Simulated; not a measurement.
# Pr2O4, r2SCAN: a self-consistent calculation at fixed positions

Program: an electronic-structure code (development build), plane waves with its own PAW datasets. The cell is a known structure type with other elements put in, at an estimated volume. It was generated, and needn't be a real material.

## Input

Lengths are in Å, energies in eV and positions fractional. Keys for the starting density, mixing and convergence are left out.

```yaml
crystal:
  lattice:
    - [2.71314513, 2.71314513, 0.0]
    - [-2.71314513, 2.71314513, 0.0]
    - [0.0, 0.0, 5.42629027]
  atoms:
    - { symbol: Pr, position: [0.0, 0.0, 0.0], spin: 1.0 }
    - { symbol: Pr, position: [0.5, 0.5, 0.5], spin: 1.0 }
    - { symbol: O, position: [0.5, 0.0, 0.25] }
    - { symbol: O, position: [0.0, 0.5, 0.75] }
    - { symbol: O, position: [0.5, 0.0, 0.75] }
    - { symbol: O, position: [0.0, 0.5, 0.25] }
kpoints:
  mp_grid: { grid: [5, 5, 4], shift: [0.0, 0.0, 0.0] }
magnetization:
  spin_polarized: true
scf:
  occupations: { method: fermi_dirac, width: 0.0111 }
hamiltonian:
  pseudopotentials: { kind: paw }
  xc: r2scan
basis:
  ecutwfc: 500
```

## Result

- Free energy: -16181.6099 eV per cell, -2696.9350 eV per atom (its zero depends on the PAW datasets)
- Energy extrapolated to zero smearing: -16181.6099 eV per cell
- Valence electrons: 50
- k-points at the start of the run: 51 (the crystal's symmetry wasn't imposed)
- Spin: collinear
- Total spin moment of the cell: about 2.0 μB

Electrons near each atom are the smooth valence density's integral over a sphere (radii in Å: Pr 1.40, O 0.95). The spheres may overlap, only waves up to 11 Å⁻¹ are summed, and the values aren't ionic charges. The spin moments are the program's own, from other spheres that don't overlap.

| Atom | Electrons | Spin moment, μB |
|---|---|---|
| Pr 1 | 10.46 | 1.19 |
| Pr 2 | 10.46 | 1.19 |
| O 3 | 5.70 | -0.13 |
| O 4 | 5.70 | -0.13 |
| O 5 | 5.70 | -0.13 |
| O 6 | 5.70 | -0.13 |

Long-wave Fourier components of the smooth valence density, as its integral over the cell times exp(-iG·r), in electrons:

| h k l | d, Å | Re | Im |
|---|---|---|---|
| 0 1 1 | 3.133 | 11.8 | 0.00 |
| 0 1 -1 | 3.133 | 11.8 | 0.00 |
| 1 0 1 | 3.133 | 11.8 | 0.00 |
| 1 0 -1 | 3.133 | 11.8 | 0.00 |
| 0 0 2 | 2.713 | -7.53 | 0.00 |
| 1 1 0 | 2.713 | -7.53 | 0.00 |
| 1 -1 0 | 2.713 | -7.55 | 0.00 |
| 1 1 2 | 1.919 | 15.4 | 0.00 |
| 1 1 -2 | 1.919 | 15.4 | 0.00 |
| 1 -1 2 | 1.919 | 15.4 | 0.00 |
| 1 -1 -2 | 1.919 | 15.4 | 0.00 |
| 0 2 0 | 1.919 | 15.4 | 0.00 |
| 2 0 0 | 1.919 | 15.4 | 0.00 |
| 0 1 3 | 1.636 | 1.87 | 0.00 |

This state isn't known to be the ground state. An open f shell has many self-consistent states, and a run often ends in a higher one.
